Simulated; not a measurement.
# N2Er2, PBE +U: a self-consistent calculation at fixed positions

Program: an electronic-structure code (development build), plane waves with its own PAW datasets. The cell is strained, with displaced atoms. It was generated, and needn't be a real material.

## Input

Lengths are in Å, energies in eV and positions fractional. Keys for the starting density, mixing and convergence are left out.

```yaml
crystal:
  lattice:
    - [-2.397354, 4.727167, 2.310749]
    - [2.475756, -0.005695, 2.400542]
    - [2.482254, 2.41213, -0.012194]
  atoms:
    - { symbol: "N", position: [0.215989, 0.787121, 0.472585] }
    - { symbol: "N", position: [0.746089, 0.323913, 0.471912] }
    - { symbol: Er, position: [0.995213, 0.911046, 0.04619], spin: 3, spin_axis: [1.0, 0.0, 0.0] }
    - { symbol: Er, position: [0.509544, 0.474911, 0.032352], spin: 3, spin_axis: [-0.5, 0.86602, 0.0] }
kpoints:
  mp_grid: { grid: [4, 6, 6], shift: [0.5, 0.0, 0.0] }
magnetization:
  noncollinear: true
  spin_orbit: false
scf:
  occupations: { method: fermi_dirac }
hamiltonian:
  pseudopotentials: { kind: paw }
  xc: pbe
  hubbard:
    projectors: all-electron-ortho-atomic
    sites: [{ species: Er, l: f, u_eff: 3.95 }]
basis:
  ecutwfc: 420
```

## Result

- Free energy: -24946.7577 eV per cell, -6236.6894 eV per atom (its zero depends on the PAW datasets)
- Energy extrapolated to zero smearing: -24946.7577 eV per cell
- Valence electrons: 54
- k-points at the start of the run: 144
- Spin: spinor wavefunctions
- Total spin moment of the cell: about (1.4, 2.5, 0.0) μB

Electrons near each atom are the smooth valence density's integral over a sphere (radii in Å: N 1.02, Er 1.40). The spheres may overlap, only waves up to 11 Å⁻¹ are summed, and the values aren't ionic charges. The spin moments are the program's own, under a smooth weight round each atom that overlaps its neighbours', so an atom can show some of a neighbour's spin and they needn't add up to the total.

| Atom | Electrons | Spin moment (x, y, z), μB |
|---|---|---|
| N 1 | 4.89 | 0.07, 0.01, 0.00 |
| N 2 | 4.99 | 0.06, 0.04, 0.00 |
| Er 3 | 20.42 | 2.89, -0.08, 0.00 |
| Er 4 | 20.06 | -1.53, 2.45, 0.00 |

Eigenvalues of the Hubbard occupation matrices (spin and orbital together):

- Er 3 4f: 0.01 0.02 0.03 0.99 0.99 1.00 1.00 1.00 1.00 1.00 1.00 1.00 1.00 1.00
- Er 4 4f: 0.01 0.02 0.03 1.00 1.00 1.00 1.00 1.00 1.00 1.00 1.00 1.00 1.00 1.00

Long-wave Fourier components of the smooth valence density, as its integral over the cell times exp(-iG·r), in electrons:

| h k l | d, Å | Re | Im |
|---|---|---|---|
| 1 0 0 | 5.462 | 0.94 | 1.78 |
| 0 1 1 | 2.969 | 0.34 | 4.34 |
| 1 0 1 | 2.918 | -0.56 | -0.15 |
| 0 1 0 | 2.908 | -2.70 | 5.54 |
| 0 0 1 | 2.810 | 20.2 | -7.89 |
| 1 -1 0 | 2.800 | 19.4 | -12.9 |
| 1 1 1 | 2.790 | 20.3 | 2.97 |
| 2 0 0 | 2.731 | 20.7 | -2.32 |
| 1 -1 -1 | 2.459 | 30.1 | -1.40 |
| 2 0 1 | 2.388 | 28.2 | -4.31 |
| 1 1 0 | 2.384 | 27.3 | 6.55 |
| 1 0 -1 | 2.220 | -0.95 | 1.94 |
| 2 -1 0 | 2.215 | -1.18 | -2.52 |
| 2 1 1 | 2.179 | -1.88 | 5.29 |

This state isn't known to be the ground state. An open f shell has many self-consistent states, and a run often ends in a higher one.
